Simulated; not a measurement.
# Tl4Sr2, a composed functional: a self-consistent calculation at fixed positions

Program: an electronic-structure code (development build), plane waves with its own PAW datasets. The cell is strained, with displaced atoms. It was generated, and needn't be a real material.

## Input

Lengths are in Å, energies in eV and positions fractional. Keys for the starting density, mixing and convergence are left out.

```yaml
crystal:
  lattice:
    - [2.478855, 4.439652, -0.02855]
    - [-2.564971, 4.489371, -0.059536]
    - [0.050178, -0.082359, 8.28615]
  atoms:
    - { symbol: Tl, position: [0.352162, 0.314104, 0.45553] }
    - { symbol: Tl, position: [0.679295, 0.666411, 0.952235] }
    - { symbol: Tl, position: [0.315161, 0.341702, 0.043843] }
    - { symbol: Tl, position: [0.674377, 0.654914, 0.551382] }
    - { symbol: Sr, position: [0.981323, 0.99552, 0.25393] }
    - { symbol: Sr, position: [0.021759, 0.993971, 0.75398] }
kpoints:
  mp_grid: { grid: [4, 4, 2], shift: [0.5, 0.0, 0.5] }
magnetization:
  spin_polarized: false
scf:
  occupations: { method: fermi_dirac, width: 0.0114 }
  lower_state_search: "off"
hamiltonian:
  pseudopotentials: { kind: paw }
  xc: { exchange: { b88: 0.12, pbe: 0.88 }, correlation: pbe }
basis:
  ecutwfc: 420
```

## Result

- Free energy: -52890.5885 eV per cell, -8815.0981 eV per atom (its zero depends on the PAW datasets)
- Energy extrapolated to zero smearing: -52890.5878 eV per cell
- Valence electrons: 72
- k-points at the start of the run: 16
- Spin: not polarised

Electrons near each atom are the smooth valence density's integral over a sphere (radii in Å: Tl 1.40, Sr 1.40). The spheres may overlap, only waves up to 11 Å⁻¹ are summed, and the values aren't ionic charges.

| Atom | Electrons |
|---|---|
| Tl 1 | 11.36 |
| Tl 2 | 11.37 |
| Tl 3 | 11.36 |
| Tl 4 | 11.36 |
| Sr 5 | 8.03 |
| Sr 6 | 8.03 |

Long-wave Fourier components of the smooth valence density, as its integral over the cell times exp(-iG·r), in electrons:

| h k l | d, Å | Re | Im |
|---|---|---|---|
| 0 0 1 | 8.284 | 0.08 | 0.77 |
| 1 1 0 | 4.463 | -6.96 | 0.27 |
| 0 1 0 | 4.427 | -5.93 | -0.21 |
| 1 0 0 | 4.355 | -4.95 | 0.57 |
| 0 0 2 | 4.142 | 17.8 | 0.35 |
| 1 1 -1 | 3.962 | -11.5 | 0.34 |
| 0 1 -1 | 3.938 | 8.10 | 1.68 |
| 1 1 1 | 3.897 | 8.98 | -0.12 |
| 0 1 1 | 3.872 | -9.63 | 0.44 |
| 1 0 1 | 3.856 | -5.52 | -0.85 |
| 1 0 -1 | 3.853 | 9.25 | -0.86 |
| 1 1 -2 | 3.066 | -21.0 | -0.19 |
| 0 1 -2 | 3.056 | -21.4 | -2.56 |
| 1 1 2 | 3.007 | -21.8 | 0.60 |

This state isn't known to be the ground state.
